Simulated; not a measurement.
# Fe2Nb2O8, PBE +U: a self-consistent calculation at fixed positions

Program: an electronic-structure code (development build), plane waves with its own PAW datasets. The cell is strained, with displaced atoms. It was generated, and needn't be a real material.

## Input

Lengths are in Å, energies in eV and positions fractional. Keys for the starting density, mixing and convergence are left out.

```yaml
crystal:
  lattice:
    - [-0.067368, 3.819851, 0.014706]
    - [6.071733, -2.019865, 0.017763]
    - [1.923291, -0.059902, -6.442058]
  atoms:
    - { symbol: Fe, position: [0.135549, 0.381152, 0.206804] }
    - { symbol: Fe, position: [0.800944, 0.611568, 0.804873] }
    - { symbol: Nb, position: [0.138392, 0.204317, 0.760206] }
    - { symbol: Nb, position: [0.969352, 0.832384, 0.173185] }
    - { symbol: O, position: [0.278033, 0.52253, 0.859223] }
    - { symbol: O, position: [0.67675, 0.462206, 0.16986] }
    - { symbol: O, position: [0.428379, 0.732548, 0.170128] }
    - { symbol: O, position: [0.688606, 0.254676, 0.814036] }
    - { symbol: O, position: [0.110463, 0.152102, 0.10331] }
    - { symbol: O, position: [0.925616, 0.900135, 0.828824] }
    - { symbol: O, position: [0.115159, 0.255382, 0.485606] }
    - { symbol: O, position: [0.825006, 0.730053, 0.507446] }
kpoints:
  mp_grid: { grid: [5, 3, 3], shift: [0.0, 0.0, 0.5] }
magnetization:
  spin_polarized: true
scf:
  occupations: { method: fermi_dirac, width: 0.0452 }
hamiltonian:
  pseudopotentials: { kind: paw }
  xc: pbe
  hubbard:
    projectors: all-electron-ortho-atomic
    sites:
      - { species: Fe, l: d, u_eff: 3.59 }
      - { species: Nb, l: d, u_eff: 3.48 }
basis:
  ecutwfc: 420
```

## Result

- Free energy: -22595.1992 eV per cell, -1882.9333 eV per atom (its zero depends on the PAW datasets)
- Energy extrapolated to zero smearing: -22595.1992 eV per cell
- Valence electrons: 106
- k-points at the start of the run: 23
- Spin: collinear
- Total spin moment of the cell: about 0.0 μB

Electrons near each atom are the smooth valence density's integral over a sphere (radii in Å: Fe 1.40, Nb 1.40, O 0.95). The spheres may overlap, only waves up to 11 Å⁻¹ are summed, and the values aren't ionic charges. The spin moments are the program's own, from other spheres that don't overlap.

| Atom | Electrons | Spin moment, μB |
|---|---|---|
| Fe 1 | 16.44 | 3.61 |
| Fe 2 | 16.09 | -3.63 |
| Nb 3 | 12.51 | 0.00 |
| Nb 4 | 11.63 | 0.01 |
| O 5 | 5.74 | -0.14 |
| O 6 | 5.71 | 0.15 |
| O 7 | 5.78 | 0.06 |
| O 8 | 5.82 | -0.05 |
| O 9 | 5.90 | 0.07 |
| O 10 | 5.94 | -0.07 |
| O 11 | 5.83 | 0.09 |
| O 12 | 5.56 | -0.15 |

Long-wave Fourier components of the smooth valence density, as its integral over the cell times exp(-iG·r), in electrons:

| h k l | d, Å | Re | Im |
|---|---|---|---|
| 0 0 1 | 6.450 | 21.5 | 1.92 |
| 0 1 0 | 5.791 | -18.2 | -3.29 |
| 0 1 1 | 5.079 | -3.39 | 3.22 |
| 0 1 -1 | 3.808 | -4.52 | 0.37 |
| 1 -1 0 | 3.661 | 29.3 | 2.46 |
| 1 0 0 | 3.592 | 29.2 | 0.22 |
| 1 -1 -1 | 3.325 | -12.2 | -5.14 |
| 1 0 1 | 3.251 | -13.0 | -1.91 |
| 0 1 2 | 3.231 | 9.93 | -0.73 |
| 0 0 2 | 3.225 | -30.9 | -3.62 |
| 1 -1 1 | 3.060 | 14.3 | 2.86 |
| 1 0 -1 | 3.037 | 16.1 | -0.07 |
| 0 2 1 | 2.973 | 33.0 | 1.16 |
| 0 2 0 | 2.895 | -15.2 | 1.39 |

This state isn't known to be the ground state.
